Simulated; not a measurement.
# Ta4B8, a composed functional: a self-consistent calculation at fixed positions

Program: an electronic-structure code (development build), plane waves with its own PAW datasets. The cell is disordered. It was generated, and needn't be a real material.

## Input

Lengths are in Å, energies in eV and positions fractional. Keys for the starting density, mixing and convergence are left out.

```yaml
crystal:
  lattice:
    - [4.667301, -0.560251, -0.617801]
    - [0.310868, 5.596931, 0.245602]
    - [0.310934, -1.078524, 4.545886]
  atoms:
    - { symbol: Ta, position: [0.251716, 0.941973, 0.221322] }
    - { symbol: Ta, position: [0.780233, 0.223644, 0.174079] }
    - { symbol: Ta, position: [0.733759, 0.728989, 0.953365] }
    - { symbol: Ta, position: [0.287134, 0.388103, 0.972061] }
    - { symbol: B, position: [0.489118, 0.472435, 0.465488] }
    - { symbol: B, position: [0.312843, 0.683753, 0.702444] }
    - { symbol: B, position: [0.367619, 0.00544, 0.752959] }
    - { symbol: B, position: [0.583038, 0.815631, 0.523266] }
    - { symbol: B, position: [0.129639, 0.40636, 0.509162] }
    - { symbol: B, position: [0.014194, 0.819481, 0.603092] }
    - { symbol: B, position: [0.005399, 0.598767, 0.288712] }
    - { symbol: B, position: [0.031772, 0.131331, 0.613792] }
kpoints:
  mp_grid: { grid: [4, 4, 4], shift: [0.0, 0.0, 0.0] }
magnetization:
  spin_polarized: false
scf:
  occupations: { method: tetrahedron }
  lower_state_search: "off"
hamiltonian:
  pseudopotentials: { kind: paw }
  xc: { exchange: r2scan, correlation: pbesol }
basis:
  ecutwfc: 500
```

## Result

- Free energy: -41078.9552 eV per cell, -3423.2463 eV per atom (its zero depends on the PAW datasets)
- Valence electrons: 76
- k-points at the start of the run: 36
- Spin: not polarised

Electrons near each atom are the smooth valence density's integral over a sphere (radii in Å: Ta 1.40, B 1.15). The spheres may overlap, only waves up to 11 Å⁻¹ are summed, and the values aren't ionic charges.

| Atom | Electrons |
|---|---|
| Ta 1 | 11.65 |
| Ta 2 | 11.53 |
| Ta 3 | 11.65 |
| Ta 4 | 11.79 |
| B 5 | 3.19 |
| B 6 | 3.76 |
| B 7 | 3.34 |
| B 8 | 3.24 |
| B 9 | 3.55 |
| B 10 | 3.54 |
| B 11 | 3.50 |
| B 12 | 3.30 |

Long-wave Fourier components of the smooth valence density, as the integral over the cell of the density times exp(-iG·r), in electrons:

| h k l | d, Å | Re | Im |
|---|---|---|---|
| 0 1 0 | 5.499 | 0.82 | 1.33 |
| 1 0 0 | 4.725 | 0.16 | -4.93 |
| 0 0 1 | 4.598 | 13.8 | -8.69 |
| 0 1 -1 | 3.904 | 3.06 | 3.95 |
| 1 -1 0 | 3.728 | 4.04 | 1.53 |
| 1 1 0 | 3.455 | -1.08 | -2.72 |
| 1 0 -1 | 3.376 | -3.87 | 6.08 |
| 0 1 1 | 3.242 | -8.90 | -6.93 |
| 1 0 1 | 3.219 | -1.48 | 0.36 |
| 1 -1 1 | 3.030 | 1.01 | 12.4 |
| 1 1 -1 | 2.989 | -1.08 | 11.7 |
| 1 -1 -1 | 2.777 | 10.8 | -8.50 |
| 0 2 0 | 2.750 | -5.23 | 6.59 |
| 0 2 -1 | 2.581 | -7.14 | 3.82 |

This state isn't known to be the ground state.
